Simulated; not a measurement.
# LaGa2, r2SCAN: a self-consistent calculation at fixed positions

Program: an electronic-structure code (development build), plane waves with its own PAW datasets. The cell is a known structure type with other elements put in, then strained and with its atoms displaced. It was generated, and needn't be a real material.

## Input

Lengths are in Å, energies in eV and positions fractional. Keys for the starting density, mixing and convergence are left out.

```yaml
crystal:
  lattice:
    - [4.302511, -0.001722, 0.000836]
    - [-2.152747, 3.727768, 0.00018]
    - [0.000819, 0.000677, 4.215017]
  atoms:
    - { symbol: La, position: [0.953804, 0.923259, 0.970777] }
    - { symbol: Ga, position: [0.304265, 0.687887, 0.538745] }
    - { symbol: Ga, position: [0.764085, 0.344273, 0.452509] }
kpoints:
  mp_grid: { grid: [5, 5, 4], shift: [0.0, 0.0, 0.0] }
magnetization:
  spin_polarized: false
scf:
  occupations: { method: fermi_dirac, width: 0.0138 }
  lower_state_search: "off"
hamiltonian:
  pseudopotentials: { kind: paw }
  xc: r2scan
basis:
  ecutwfc: 500
```

## Result

- Free energy: -13845.9973 eV per cell, -4615.3324 eV per atom (its zero depends on the PAW datasets)
- Energy extrapolated to zero smearing: -13845.9967 eV per cell
- Valence electrons: 37
- k-points at the start of the run: 51
- Spin: not polarised

Electrons near each atom are the smooth valence density's integral over a sphere (radii in Å: La 1.40, Ga 1.40). The spheres may overlap, only waves up to 11 Å⁻¹ are summed, and the values aren't ionic charges.

| Atom | Electrons |
|---|---|
| La 1 | 8.27 |
| Ga 2 | 12.52 |
| Ga 3 | 12.50 |

Long-wave Fourier components of the smooth valence density, as its integral over the cell times exp(-iG·r), in electrons:

| h k l | d, Å | Re | Im |
|---|---|---|---|
| 0 0 1 | 4.215 | -14.3 | 0.60 |
| 1 -1 0 | 3.728 | -11.2 | 0.83 |
| 0 1 0 | 3.727 | -4.73 | 3.52 |
| 1 0 0 | 3.725 | 2.74 | 2.12 |
| 1 -1 1 | 2.792 | 14.4 | -0.98 |
| 0 1 1 | 2.792 | 6.50 | 1.83 |
| 1 -1 -1 | 2.792 | 19.5 | -3.54 |
| 1 0 1 | 2.792 | 9.73 | 0.30 |
| 0 1 -1 | 2.792 | 15.3 | -0.57 |
| 1 0 -1 | 2.791 | 0.95 | 0.98 |
| 1 -2 0 | 2.152 | 14.5 | -1.29 |
| 2 -1 0 | 2.151 | 11.1 | -3.02 |
| 1 1 0 | 2.151 | 14.2 | -2.89 |
| 0 0 2 | 2.107 | 13.8 | 1.26 |

This state isn't known to be the ground state.
